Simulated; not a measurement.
# Fe4Yb2, PBE +U: a self-consistent calculation at fixed positions

Program: an electronic-structure code (development build), plane waves with its own PAW datasets. The cell is strained, with displaced atoms. It was generated, and needn't be a real material.

## Input

Lengths are in Å, energies in eV and positions fractional. Keys for the starting density, mixing and convergence are left out.

```yaml
crystal:
  lattice:
    - [0.008572, 3.634311, 3.642147]
    - [3.651767, 0.014838, 3.635882]
    - [3.650068, 3.626347, 0.016537]
  atoms:
    - { symbol: Fe, position: [0.634971, 0.636418, 0.604821], spin: 4.0 }
    - { symbol: Fe, position: [0.122947, 0.63458, 0.617237], spin: -4.0 }
    - { symbol: Fe, position: [0.629808, 0.65111, 0.120212], spin: 4.0 }
    - { symbol: Fe, position: [0.622862, 0.117262, 0.63154], spin: -4.0 }
    - { symbol: Yb, position: [0.991907, 0.995447, 0.022203], spin: 1.0 }
    - { symbol: Yb, position: [0.261792, 0.271804, 0.241758], spin: -1.0 }
kpoints:
  mp_grid: { grid: [4, 4, 4], shift: [0.5, 0.5, 0.5] }
magnetization:
  spin_polarized: true
scf:
  occupations: { method: fermi_dirac, width: 0.148 }
hamiltonian:
  pseudopotentials: { kind: paw }
  xc: pbe
  hubbard:
    projectors: atomic
    sites:
      - { species: Fe, l: d, u_eff: 6.12 }
      - { species: Yb, l: f, u_eff: 5.32 }
basis:
  ecutwfc: 420
```

## Result

- Free energy: -45498.9485 eV per cell, -7583.1581 eV per atom (its zero depends on the PAW datasets)
- Energy extrapolated to zero smearing: -45498.8466 eV per cell
- Valence electrons: 112
- k-points at the start of the run: 32
- Spin: collinear
- Total spin moment of the cell: about -0.1 μB

Electrons near each atom are the smooth valence density's integral over a sphere (radii in Å: Fe 1.40, Yb 1.40). The spheres may overlap, only waves up to 11 Å⁻¹ are summed, and the values aren't ionic charges. The spin moments are the program's own, from other spheres that don't overlap.

| Atom | Electrons | Spin moment, μB |
|---|---|---|
| Fe 1 | 15.71 | 2.72 |
| Fe 2 | 15.70 | -2.76 |
| Fe 3 | 15.73 | 2.70 |
| Fe 4 | 15.70 | -2.70 |
| Yb 5 | 22.39 | 0.00 |
| Yb 6 | 22.37 | 0.00 |

Long-wave Fourier components of the smooth valence density, as its integral over the cell times exp(-iG·r), in electrons:

| h k l | d, Å | Re | Im |
|---|---|---|---|
| 1 1 1 | 4.211 | 2.48 | 0.55 |
| 1 0 0 | 4.198 | -0.01 | 1.33 |
| 0 1 0 | 4.188 | 1.31 | 3.27 |
| 0 0 1 | 4.185 | 0.48 | -4.31 |
| 0 1 1 | 3.647 | 2.10 | -0.56 |
| 1 1 0 | 3.631 | -3.97 | 5.60 |
| 1 0 1 | 3.623 | -0.38 | -1.20 |
| 1 2 1 | 2.576 | 28.7 | -8.69 |
| 2 1 1 | 2.573 | 29.3 | -4.66 |
| 1 1 2 | 2.572 | 29.6 | -4.09 |
| 1 0 -1 | 2.569 | 29.3 | 0.55 |
| 1 -1 0 | 2.568 | 29.7 | 2.35 |
| 0 1 -1 | 2.557 | 29.2 | -2.40 |
| 1 2 2 | 2.201 | 21.1 | -29.1 |

This state isn't known to be the ground state.
